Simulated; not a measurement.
# Ga3Mg3Ce3, PBE: a self-consistent calculation at fixed positions

Program: an electronic-structure code (development build), plane waves with its own PAW datasets. The cell is strained, with displaced atoms. It was generated, and needn't be a real material.

## Input

Lengths are in Å, energies in eV and positions fractional. Keys for the starting density, mixing and convergence are left out.

```yaml
crystal:
  lattice:
    - [3.860889, 6.701857, 0.049028]
    - [-3.721441, 6.621347, -0.044924]
    - [0.056768, 0.001432, 4.514448]
  atoms:
    - { symbol: Ga, position: [0.990448, 0.025318, 0.008789] }
    - { symbol: Ga, position: [0.311292, 0.35465, 0.47376] }
    - { symbol: Ga, position: [0.649868, 0.688101, 0.515929] }
    - { symbol: Mg, position: [0.75388, 0.252869, 0.523943] }
    - { symbol: Mg, position: [0.2398, 0.99893, 0.484977] }
    - { symbol: Mg, position: [0.9783, 0.751539, 0.507435] }
    - { symbol: Ce, position: [0.418546, 0.604717, 0.970137] }
    - { symbol: Ce, position: [0.581518, 0.016066, 0.020636] }
    - { symbol: Ce, position: [0.009971, 0.421434, 0.000393] }
kpoints:
  mp_grid: { grid: [3, 3, 4], shift: [0.0, 0.5, 0.0] }
magnetization:
  spin_polarized: false
scf:
  occupations: { method: fermi_dirac, width: 0.1008 }
  lower_state_search: "off"
hamiltonian:
  pseudopotentials: { kind: paw }
  xc: pbe
basis:
  ecutwfc: 420
```

## Result

- Free energy: -36850.3498 eV per cell, -4094.4833 eV per atom (its zero depends on the PAW datasets)
- Energy extrapolated to zero smearing: -36849.9337 eV per cell
- Valence electrons: 105
- k-points at the start of the run: 19
- Spin: not polarised

Electrons near each atom are the smooth valence density's integral over a sphere (radii in Å: Ga 1.40, Mg 1.40, Ce 1.40). The spheres may overlap, only waves up to 11 Å⁻¹ are summed, and the values aren't ionic charges.

| Atom | Electrons |
|---|---|
| Ga 1 | 12.01 |
| Ga 2 | 12.05 |
| Ga 3 | 12.06 |
| Mg 4 | 8.92 |
| Mg 5 | 8.93 |
| Mg 6 | 8.95 |
| Ce 7 | 9.30 |
| Ce 8 | 9.29 |
| Ce 9 | 9.31 |

Long-wave Fourier components of the smooth valence density, as its integral over the cell times exp(-iG·r), in electrons:

| h k l | d, Å | Re | Im |
|---|---|---|---|
| 1 1 0 | 6.660 | 1.03 | -1.35 |
| 1 0 0 | 6.648 | 3.02 | -0.04 |
| 0 1 0 | 6.529 | 2.45 | 0.13 |
| 0 0 1 | 4.513 | -13.1 | -0.04 |
| 2 1 0 | 3.867 | 12.3 | 5.78 |
| 1 2 0 | 3.796 | 17.3 | -8.34 |
| 1 -1 0 | 3.790 | 15.0 | 3.70 |
| 1 0 1 | 3.773 | 3.64 | -0.20 |
| 0 1 -1 | 3.750 | 10.5 | -0.59 |
| 1 1 1 | 3.737 | 10.4 | 2.01 |
| 1 1 -1 | 3.736 | 6.71 | -3.32 |
| 1 0 -1 | 3.697 | 10.3 | 0.86 |
| 0 1 1 | 3.676 | 5.78 | -5.33 |
| 2 2 0 | 3.330 | 3.51 | -7.75 |

This state isn't known to be the ground state.
